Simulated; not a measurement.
# Pr2Fe2O2As2, a composed functional: a self-consistent calculation at fixed positions

Program: an electronic-structure code (development build), plane waves with its own PAW datasets. The cell is strained, with displaced atoms. It was generated, and needn't be a real material.

## Input

Lengths are in Å, energies in eV and positions fractional. Keys for the starting density, mixing and convergence are left out.

```yaml
crystal:
  lattice:
    - [3.978349, -0.000256, -0.004361]
    - [-0.000256, 3.978491, 0.001468]
    - [-0.009406, 0.003167, 8.582084]
  atoms:
    - { symbol: Pr, position: [0.235515, 0.266512, 0.151881] }
    - { symbol: Pr, position: [0.783615, 0.759789, 0.839686] }
    - { symbol: Fe, position: [0.781539, 0.226203, 0.504742] }
    - { symbol: Fe, position: [0.265071, 0.783477, 0.502118] }
    - { symbol: O, position: [0.74466, 0.235157, 0.007764] }
    - { symbol: O, position: [0.235523, 0.769445, 0.980866] }
    - { symbol: As, position: [0.253465, 0.254978, 0.652971] }
    - { symbol: As, position: [0.763863, 0.740777, 0.343128] }
kpoints:
  mp_grid: { grid: [5, 5, 2], shift: [0.0, 0.0, 0.5] }
magnetization:
  spin_polarized: false
scf:
  occupations: { method: fermi_dirac, width: 0.0776 }
  lower_state_search: standard
hamiltonian:
  pseudopotentials: { kind: paw }
  xc: { exchange: r2scan, correlation: pbesol }
basis:
  ecutwfc: 500
```

## Result

- Free energy: -33784.0303 eV per cell, -4223.0038 eV per atom (its zero depends on the PAW datasets)
- Energy extrapolated to zero smearing: -33783.8135 eV per cell
- Valence electrons: 100
- k-points at the start of the run: 25
- Spin: not polarised

Electrons near each atom are the smooth valence density's integral over a sphere (radii in Å: Pr 1.40, Fe 1.40, O 0.95, As 1.40). The spheres may overlap, only waves up to 11 Å⁻¹ are summed, and the values aren't ionic charges.

| Atom | Electrons |
|---|---|
| Pr 1 | 10.35 |
| Pr 2 | 10.41 |
| Fe 3 | 15.92 |
| Fe 4 | 15.91 |
| O 5 | 5.71 |
| O 6 | 5.73 |
| As 7 | 14.50 |
| As 8 | 14.38 |

Long-wave Fourier components of the smooth valence density, as its integral over the cell times exp(-iG·r), in electrons:

| h k l | d, Å | Re | Im |
|---|---|---|---|
| 0 0 1 | 8.582 | -22.1 | 1.22 |
| 0 0 2 | 4.291 | 22.2 | -0.96 |
| 0 1 0 | 3.978 | 4.45 | -0.15 |
| 1 0 0 | 3.978 | 4.76 | -0.35 |
| 1 0 -1 | 3.612 | -8.07 | 0.32 |
| 0 1 1 | 3.611 | 3.29 | 1.39 |
| 0 1 -1 | 3.608 | -9.48 | -1.34 |
| 1 0 1 | 3.606 | 7.55 | -0.05 |
| 1 0 -2 | 2.921 | 26.7 | -2.53 |
| 0 1 2 | 2.918 | -24.6 | -0.72 |
| 0 1 -2 | 2.916 | 35.5 | -1.71 |
| 1 0 2 | 2.914 | -25.7 | 0.56 |
| 0 0 3 | 2.861 | -4.75 | 2.26 |
| 1 -1 0 | 2.813 | -0.80 | 0.75 |

This state isn't known to be the ground state.
